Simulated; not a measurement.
# F6MnSn, PBE: a self-consistent calculation at fixed positions

Program: an electronic-structure code (development build), plane waves with its own PAW datasets. The cell is a known structure type with other elements put in, then strained and with its atoms displaced. It was generated, and needn't be a real material.

## Input

Lengths are in Å, energies in eV and positions fractional. Keys for the starting density, mixing and convergence are left out.

```yaml
crystal:
  lattice:
    - [5.080678, -0.030001, -0.083487]
    - [-2.56632, 4.432806, 0.010512]
    - [-0.057667, -2.977592, 4.585039]
  atoms:
    - { symbol: F, position: [0.346403, 0.165503, 0.235736] }
    - { symbol: F, position: [0.979987, 0.382796, 0.258764] }
    - { symbol: F, position: [0.824521, 0.816932, 0.261508] }
    - { symbol: F, position: [0.597829, 0.779313, 0.742736] }
    - { symbol: F, position: [0.966975, 0.544458, 0.777641] }
    - { symbol: F, position: [0.177106, 0.142978, 0.706422] }
    - { symbol: Mn, position: [0.510862, 0.068768, 0.543599] }
    - { symbol: Sn, position: [0.94136, 0.984965, 0.969339] }
kpoints:
  mp_grid: { grid: [4, 5, 4], shift: [0.5, 0.5, 0.0] }
magnetization:
  spin_polarized: false
scf:
  occupations: { method: fermi_dirac }
  lower_state_search: "off"
hamiltonian:
  pseudopotentials: { kind: paw }
  xc: pbe
basis:
  ecutwfc: 420
```

## Result

- Free energy: -14767.0396 eV per cell, -1845.8799 eV per atom (its zero depends on the PAW datasets)
- Energy extrapolated to zero smearing: -14766.8918 eV per cell
- Valence electrons: 71
- k-points at the start of the run: 40
- Spin: not polarised

Electrons near each atom are the smooth valence density's integral over a sphere (radii in Å: F 0.96, Mn 1.40, Sn 1.40). The spheres may overlap, only waves up to 11 Å⁻¹ are summed, and the values aren't ionic charges.

| Atom | Electrons |
|---|---|
| F 1 | 6.72 |
| F 2 | 6.79 |
| F 3 | 6.68 |
| F 4 | 7.02 |
| F 5 | 6.70 |
| F 6 | 6.70 |
| Mn 7 | 13.86 |
| Sn 8 | 14.16 |

Long-wave Fourier components of the smooth valence density, as its integral over the cell times exp(-iG·r), in electrons:

| h k l | d, Å | Re | Im |
|---|---|---|---|
| 0 0 1 | 4.562 | -2.79 | 4.84 |
| 1 -1 0 | 4.238 | 5.42 | -2.61 |
| 0 1 -1 | 4.222 | 3.26 | 3.75 |
| 1 0 0 | 4.129 | 6.54 | 4.91 |
| 1 0 -1 | 3.750 | 18.3 | 6.45 |
| 0 1 0 | 3.687 | 19.5 | -4.80 |
| 1 -1 1 | 3.680 | 13.3 | 3.36 |
| 1 -1 -1 | 2.736 | 16.2 | 6.07 |
| 0 1 -2 | 2.724 | 20.1 | 3.25 |
| 1 0 1 | 2.651 | 16.3 | -0.38 |
| 1 -2 1 | 2.561 | -0.88 | 11.9 |
| 2 -1 0 | 2.539 | 0.81 | 3.95 |
| 1 1 -1 | 2.534 | 7.85 | 0.36 |
| 1 0 -2 | 2.359 | -4.04 | -7.23 |

This state isn't known to be the ground state.
